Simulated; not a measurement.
# B2Ni2, r2SCAN: a self-consistent calculation at fixed positions

Program: an electronic-structure code (development build), plane waves with its own PAW datasets. The cell is a known structure type with other elements put in, then strained and with its atoms displaced. It was generated, and needn't be a real material.

## Input

Lengths are in Å, energies in eV and positions fractional. Keys for the starting density, mixing and convergence are left out.

```yaml
crystal:
  lattice:
    - [1.328598, 2.372525, -0.025654]
    - [-1.323517, 2.369592, 0.00418]
    - [-0.049397, -0.020528, 4.376612]
  atoms:
    - { symbol: B, position: [0.668762, 0.678457, 0.007204] }
    - { symbol: B, position: [0.347527, 0.339419, 0.49132] }
    - { symbol: Ni, position: [0.69023, 0.676475, 0.371178] }
    - { symbol: Ni, position: [0.345279, 0.353284, 0.874966] }
kpoints:
  mp_grid: { grid: [8, 8, 4], shift: [0.5, 0.5, 0.0] }
magnetization:
  spin_polarized: false
scf:
  occupations: { method: fermi_dirac }
  lower_state_search: "off"
hamiltonian:
  pseudopotentials: { kind: paw }
  xc: r2scan
basis:
  ecutwfc: 500
```

## Result

- Free energy: -11994.4822 eV per cell, -2998.6205 eV per atom (its zero depends on the PAW datasets)
- Energy extrapolated to zero smearing: -11994.4640 eV per cell
- Valence electrons: 42
- k-points at the start of the run: 128
- Spin: not polarised

Electrons near each atom are the smooth valence density's integral over a sphere (radii in Å: B 1.15, Ni 1.38). The spheres may overlap, only waves up to 11 Å⁻¹ are summed, and the values aren't ionic charges.

| Atom | Electrons |
|---|---|
| B 1 | 5.34 |
| B 2 | 5.23 |
| Ni 3 | 20.05 |
| Ni 4 | 19.86 |

Long-wave Fourier components of the smooth valence density, as the integral over the cell of the density times exp(-iG·r), in electrons:

| h k l | d, Å | Re | Im |
|---|---|---|---|
| 0 0 1 | 4.376 | 0.27 | -0.47 |
| 1 1 0 | 2.371 | -12.7 | 2.55 |
| 1 0 0 | 2.316 | -11.9 | 1.28 |
| 0 1 0 | 2.312 | -13.2 | 1.21 |
| 0 0 2 | 2.188 | 1.07 | 22.5 |
| 1 1 -1 | 2.093 | 15.6 | 8.76 |
| 1 1 1 | 2.077 | -10.6 | 14.4 |
| 1 0 -1 | 2.068 | -15.1 | -10.6 |
| 0 1 1 | 2.057 | 11.8 | -12.6 |
| 0 1 -1 | 2.032 | -14.1 | -10.3 |
| 1 0 1 | 2.027 | 11.8 | -13.3 |
| 1 1 -2 | 1.615 | 1.89 | 8.72 |
| 1 0 -2 | 1.610 | 0.80 | 7.51 |
| 0 1 2 | 1.601 | -0.75 | -9.20 |

This state isn't known to be the ground state. Spin polarisation was switched off, and a magnetic state may lie much lower.
